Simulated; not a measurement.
# PdCl6, a composed functional: a self-consistent calculation at fixed positions

Program: an electronic-structure code (development build), plane waves with its own PAW datasets. The system is an isolated atom, molecule or cluster in a periodic box.

## Input

Lengths are in Å, energies in eV and positions fractional. Keys for the starting density, mixing and convergence are left out.

```yaml
crystal:
  lattice:
    - [12.761112, 0.0, 0.0]
    - [0.0, 12.761112, 0.0]
    - [0.0, 0.0, 12.761112]
  atoms:
    - { symbol: Pd, position: [0.5, 0.5, 0.5], spin: 1 }
    - { symbol: Cl, position: [0.67543487, 0.5, 0.5] }
    - { symbol: Cl, position: [0.5, 0.67543487, 0.5] }
    - { symbol: Cl, position: [0.5, 0.5, 0.32456513] }
    - { symbol: Cl, position: [0.32456513, 0.5, 0.5] }
    - { symbol: Cl, position: [0.5, 0.32456513, 0.5] }
    - { symbol: Cl, position: [0.5, 0.5, 0.67543487] }
kpoints:
  mp_grid: { grid: [1, 1, 1], shift: [0, 0, 0] }
magnetization:
  spin_polarized: true
scf:
  occupations: { method: fermi_dirac }
hamiltonian:
  pseudopotentials: { kind: paw }
  xc:
    exchange: pbe
    correlation: pbe
    exx: [{ coeff: 0.254, omega: 1.089 }, { coeff: 0.136 }]
basis:
  ecutwfc: 420
```

## Result

- Free energy: -13454.7929 eV per cell, -1922.1133 eV per atom (its zero depends on the PAW datasets)
- Valence electrons: 60
- Spin: collinear
- Total spin moment of the cell: about -2.0 μB

Electrons near each atom are the smooth valence density's integral over a sphere (radii in Å: Pd 1.40, Cl 1.28). The spheres may overlap, only waves up to 11 Å⁻¹ are summed, and the values aren't ionic charges. The spin moments are the program's own, from other spheres that don't overlap.

| Atom | Electrons | Spin moment, μB |
|---|---|---|
| Pd 1 | 17.90 | 0.01 |
| Cl 2 | 6.12 | -0.24 |
| Cl 3 | 6.12 | -0.25 |
| Cl 4 | 6.12 | -0.24 |
| Cl 5 | 6.12 | -0.24 |
| Cl 6 | 6.12 | -0.25 |
| Cl 7 | 6.12 | -0.24 |

Long-wave Fourier components of the smooth valence density, as its integral over the cell times exp(-iG·r), in electrons:

| h k l | d, Å | Re | Im |
|---|---|---|---|
| 0 0 1 | 12.761 | -50.4 | 0.00 |
| 0 1 0 | 12.761 | -50.4 | 0.00 |
| 1 0 0 | 12.761 | -50.4 | 0.00 |
| 0 1 1 | 9.024 | 41.5 | 0.00 |
| 0 1 -1 | 9.024 | 41.5 | 0.00 |
| 1 0 1 | 9.024 | 41.5 | 0.00 |
| 1 0 -1 | 9.024 | 41.5 | 0.00 |
| 1 1 0 | 9.024 | 41.5 | 0.00 |
| 1 -1 0 | 9.024 | 41.5 | 0.00 |
| 1 1 1 | 7.368 | -33.3 | 0.00 |
| 1 1 -1 | 7.368 | -33.3 | 0.00 |
| 1 -1 1 | 7.368 | -33.3 | 0.00 |
| 1 -1 -1 | 7.368 | -33.3 | 0.00 |
| 0 0 2 | 6.381 | 32.6 | 0.00 |

This state isn't known to be the ground state.
